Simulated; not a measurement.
# PaNa3F8, a composed functional: a self-consistent calculation at fixed positions

Program: an electronic-structure code (development build), plane waves with its own PAW datasets. The cell is strained, with displaced atoms. It was generated, and needn't be a real material.

## Input

Lengths are in Å, energies in eV and positions fractional. Keys for the starting density, mixing and convergence are left out.

```yaml
crystal:
  lattice:
    - [0.038049, 5.727499, 0.051153]
    - [5.478846, 0.038049, -0.072975]
    - [2.83119, 2.831785, -5.477097]
  atoms:
    - { symbol: Pa, position: [0.961352, 0.985899, 0.016593] }
    - { symbol: Na, position: [0.26017, 0.750761, 0.501315] }
    - { symbol: Na, position: [0.785142, 0.284842, 0.485423] }
    - { symbol: Na, position: [0.542903, 0.527841, 0.986053] }
    - { symbol: F, position: [0.310028, 0.323411, 0.780826] }
    - { symbol: F, position: [0.316939, 0.865281, 0.777717] }
    - { symbol: F, position: [0.915768, 0.927724, 0.704358] }
    - { symbol: F, position: [0.845806, 0.3832, 0.787322] }
    - { symbol: F, position: [0.678702, 0.088462, 0.253829] }
    - { symbol: F, position: [0.648979, 0.655309, 0.226079] }
    - { symbol: F, position: [0.150262, 0.583055, 0.235012] }
    - { symbol: F, position: [0.088485, 0.084744, 0.287954] }
kpoints:
  mp_grid: { grid: [4, 4, 4], shift: [0.0, 0.0, 0.0] }
magnetization:
  spin_polarized: false
scf:
  occupations: { method: fermi_dirac }
  lower_state_search: "off"
hamiltonian:
  pseudopotentials: { kind: paw }
  xc: { exchange: { b88: 0.27, pbe: 0.73 }, correlation: lyp }
basis:
  ecutwfc: 420
```

## Result

- Free energy: -24601.2709 eV per cell, -2050.1059 eV per atom (its zero depends on the PAW datasets)
- Energy extrapolated to zero smearing: -24601.2709 eV per cell
- Valence electrons: 96
- k-points at the start of the run: 36
- Spin: not polarised

Electrons near each atom are the smooth valence density's integral over a sphere (radii in Å: Pa 1.40, Na 1.40, F 0.96). The spheres may overlap, only waves up to 11 Å⁻¹ are summed, and the values aren't ionic charges.

| Atom | Electrons |
|---|---|
| Pa 1 | 9.71 |
| Na 2 | 8.32 |
| Na 3 | 8.41 |
| Na 4 | 8.39 |
| F 5 | 6.69 |
| F 6 | 6.68 |
| F 7 | 6.69 |
| F 8 | 6.70 |
| F 9 | 6.76 |
| F 10 | 6.76 |
| F 11 | 6.67 |
| F 12 | 6.67 |

Long-wave Fourier components of the smooth valence density, as its integral over the cell times exp(-iG·r), in electrons:

| h k l | d, Å | Re | Im |
|---|---|---|---|
| 0 0 1 | 5.464 | 2.83 | -1.18 |
| 1 0 0 | 5.111 | 9.04 | 2.76 |
| 1 0 1 | 5.034 | 2.72 | 3.02 |
| 0 1 1 | 4.950 | 0.53 | 0.97 |
| 0 1 0 | 4.845 | 3.12 | 1.68 |
| 1 1 1 | 3.986 | 0.36 | 1.69 |
| 1 -1 0 | 3.931 | 1.12 | 4.44 |
| 1 -1 -1 | 3.240 | 14.3 | -0.37 |
| 1 1 2 | 3.230 | 29.6 | -3.17 |
| 1 1 0 | 3.210 | 27.3 | -5.56 |
| 1 -1 1 | 3.144 | 29.3 | -0.97 |
| 1 0 -1 | 3.100 | -11.1 | 2.40 |
| 0 1 2 | 3.071 | 1.75 | -0.36 |
| 1 0 2 | 3.048 | -2.26 | 1.44 |

This state isn't known to be the ground state.
